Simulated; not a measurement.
# Zn2H2CaP2, r2SCAN: a self-consistent calculation at fixed positions

Program: an electronic-structure code (development build), plane waves with its own PAW datasets. The cell is a known structure type with other elements put in, at an estimated volume. It was generated, and needn't be a real material.

## Input

Lengths are in Å, energies in eV and positions fractional. Keys for the starting density, mixing and convergence are left out.

```yaml
crystal:
  lattice:
    - [2.59931, 4.502136, 0.0]
    - [-2.59931, 4.502136, 0.0]
    - [0.0, 0.0, 7.697572]
  atoms:
    - { symbol: Zn, position: [0.6667, 0.6666, 0.7] }
    - { symbol: Zn, position: [0.3333, 0.3334, 0.3] }
    - { symbol: H, position: [0.6667, 0.6666, 0.45] }
    - { symbol: H, position: [0.3333, 0.3334, 0.55] }
    - { symbol: Ca, position: [0.0, 0.0, 0.0] }
    - { symbol: P, position: [0.6667, 0.6666, 0.25] }
    - { symbol: P, position: [0.3333, 0.3334, 0.75] }
kpoints:
  mp_grid: { grid: [4, 4, 3], shift: [0.0, 0.0, 0.0] }
magnetization:
  spin_polarized: false
scf:
  occupations: { method: gaussian, width: 0.0733 }
  lower_state_search: "off"
hamiltonian:
  pseudopotentials: { kind: paw }
  xc: r2scan
basis:
  ecutwfc: 500
```

## Result

- Free energy: -10021.5449 eV per cell, -1431.6493 eV per atom (its zero depends on the PAW datasets)
- Energy extrapolated to zero smearing: -10021.5415 eV per cell
- Valence electrons: 46
- k-points at the start of the run: 17
- Spin: not polarised

Electrons near each atom are the smooth valence density's integral over a sphere (radii in Å: Zn 1.40, H 0.66, Ca 1.40, P 1.39). The spheres may overlap, only waves up to 11 Å⁻¹ are summed, and the values aren't ionic charges.

| Atom | Electrons |
|---|---|
| Zn 1 | 10.87 |
| Zn 2 | 10.87 |
| H 3 | 0.68 |
| H 4 | 0.68 |
| Ca 5 | 8.17 |
| P 6 | 4.26 |
| P 7 | 4.26 |

Long-wave Fourier components of the smooth valence density, as its integral over the cell times exp(-iG·r), in electrons:

| h k l | d, Å | Re | Im |
|---|---|---|---|
| 0 0 1 | 7.698 | -0.03 | 0.00 |
| 0 1 0 | 4.502 | -6.88 | 0.00 |
| 1 0 0 | 4.502 | -6.86 | 0.00 |
| 1 1 0 | 4.502 | -6.86 | 0.00 |
| 0 1 1 | 3.886 | -0.32 | 0.00 |
| 0 1 -1 | 3.886 | 20.6 | 0.00 |
| 1 0 1 | 3.886 | -0.32 | 0.00 |
| 1 0 -1 | 3.886 | 20.6 | 0.00 |
| 1 1 1 | 3.886 | 20.6 | 0.00 |
| 1 1 -1 | 3.886 | -0.32 | 0.00 |
| 0 0 2 | 3.849 | -13.3 | 0.00 |
| 0 1 2 | 2.925 | 21.2 | 0.00 |
| 0 1 -2 | 2.925 | 5.46 | 0.00 |
| 1 0 2 | 2.925 | 21.2 | 0.00 |

This state isn't known to be the ground state.
